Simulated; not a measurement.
# Te2Sb2Sr, RPBE: a self-consistent calculation at fixed positions

Program: an electronic-structure code (development build), plane waves with its own PAW datasets. The cell is a known structure type with other elements put in, then strained and with its atoms displaced. It was generated, and needn't be a real material.

## Input

Lengths are in Å, energies in eV and positions fractional. Keys for the starting density, mixing and convergence are left out.

```yaml
crystal:
  lattice:
    - [5.166146, 0.128347, 0.135928]
    - [-2.471921, 4.361497, -0.101833]
    - [0.226449, -0.065153, 8.347473]
  atoms:
    - { symbol: Te, position: [0.379302, 0.706656, 0.636697] }
    - { symbol: Te, position: [0.610408, 0.266609, 0.360678] }
    - { symbol: Sb, position: [0.3725, 0.679565, 0.27326] }
    - { symbol: Sb, position: [0.698529, 0.326023, 0.735507] }
    - { symbol: Sr, position: [0.025446, 0.005484, 0.973746] }
kpoints:
  mp_grid: { grid: [4, 4, 2], shift: [0.5, 0.0, 0.0] }
magnetization:
  spin_polarized: false
scf:
  occupations: { method: methfessel_paxton, width: 0.0228 }
  lower_state_search: "off"
hamiltonian:
  pseudopotentials: { kind: paw }
  xc: rpbe
basis:
  ecutwfc: 420
```

## Result

- Free energy: -30514.9946 eV per cell, -6102.9989 eV per atom (its zero depends on the PAW datasets)
- Energy extrapolated to zero smearing: -30514.9947 eV per cell
- Valence electrons: 72
- k-points at the start of the run: 16
- Spin: not polarised

Electrons near each atom are the smooth valence density's integral over a sphere (radii in Å: Te 1.40, Sb 1.40, Sr 1.40). The spheres may overlap, only waves up to 11 Å⁻¹ are summed, and the values aren't ionic charges.

| Atom | Electrons |
|---|---|
| Te 1 | 14.03 |
| Te 2 | 14.10 |
| Sb 3 | 13.06 |
| Sb 4 | 13.03 |
| Sr 5 | 7.92 |

Long-wave Fourier components of the smooth valence density, as its integral over the cell times exp(-iG·r), in electrons:

| h k l | d, Å | Re | Im |
|---|---|---|---|
| 0 0 1 | 8.338 | -13.8 | 1.36 |
| 1 0 0 | 4.555 | -23.7 | 1.06 |
| 0 1 0 | 4.421 | -8.26 | -0.48 |
| 1 -1 0 | 4.359 | -18.0 | 2.29 |
| 0 0 2 | 4.169 | -19.5 | 3.20 |
| 1 0 1 | 4.064 | 12.4 | 5.26 |
| 1 -1 1 | 3.952 | 17.3 | -3.86 |
| 0 1 -1 | 3.934 | 7.62 | 0.14 |
| 1 0 -1 | 3.934 | 24.1 | -5.68 |
| 0 1 1 | 3.878 | 11.6 | -1.42 |
| 1 -1 -1 | 3.780 | 11.4 | -0.07 |
| 1 0 2 | 3.136 | 6.88 | -3.23 |
| 1 -1 2 | 3.098 | 28.2 | -1.19 |
| 0 1 -2 | 3.060 | -1.97 | -2.48 |

This state isn't known to be the ground state.
